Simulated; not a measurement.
# ScBi, HSE06: a self-consistent calculation at fixed positions

Program: an electronic-structure code (development build), plane waves with its own PAW datasets. The cell is a known structure type with other elements put in, then strained and with its atoms displaced. It was generated, and needn't be a real material.

## Input

Lengths are in Å, energies in eV and positions fractional. Keys for the starting density, mixing and convergence are left out.

```yaml
crystal:
  lattice:
    - [0.002312, 3.013194, 3.106253]
    - [2.978611, 0.024609, 3.083955]
    - [3.006852, 3.019137, -0.003631]
  atoms:
    - { symbol: Sc, position: [0.93659, 0.0586, 0.980509] }
    - { symbol: Bi, position: [0.478416, 0.509813, 0.531652] }
kpoints:
  mp_grid: { grid: [3, 3, 3], shift: [0, 0, 0] }
magnetization:
  spin_polarized: false
scf:
  occupations: { method: gaussian, width: 0.174 }
hamiltonian:
  pseudopotentials: { kind: paw }
  xc: hse06
basis:
  ecutwfc: 420
```

## Result

The hybrid ran on the mesh above. Its free energy and density were then corrected to a 5×5×5 mesh, by adding the change that a PBE run showed between the two meshes.

- Free energy: -14537.6643 eV per cell, -7268.8321 eV per atom (its zero depends on the PAW datasets)
- Valence electrons: 26
- k-points at the start of the run: 14
- Spin: not polarised

Electrons near each atom are the smooth valence density's integral over a sphere (radii in Å: Sc 1.40, Bi 1.40). The spheres may overlap, only waves up to 11 Å⁻¹ are summed, and the values aren't ionic charges.

| Atom | Electrons |
|---|---|
| Sc 1 | 9.36 |
| Bi 2 | 13.12 |

Long-wave Fourier components of the smooth valence density, as its integral over the cell times exp(-iG·r), in electrons:

| h k l | d, Å | Re | Im |
|---|---|---|---|
| 0 0 1 | 3.513 | -2.15 | 2.72 |
| 1 1 1 | 3.508 | -2.29 | 2.25 |
| 1 0 0 | 3.503 | -2.74 | 1.48 |
| 0 1 0 | 3.469 | -2.69 | -1.96 |
| 1 1 0 | 3.097 | 14.6 | 0.80 |
| 1 0 1 | 3.004 | 13.2 | 2.58 |
| 0 1 1 | 2.991 | 13.6 | -3.53 |
| 2 1 1 | 2.163 | 8.79 | 2.41 |
| 1 0 -1 | 2.161 | 9.04 | 2.86 |
| 0 1 -1 | 2.150 | 8.81 | -1.44 |
| 1 2 1 | 2.142 | 9.17 | -1.87 |
| 1 1 2 | 2.131 | 8.79 | -0.33 |
| 1 -1 0 | 2.109 | 7.76 | 3.94 |
| 2 1 0 | 1.862 | -0.27 | 0.81 |

This state isn't known to be the ground state.
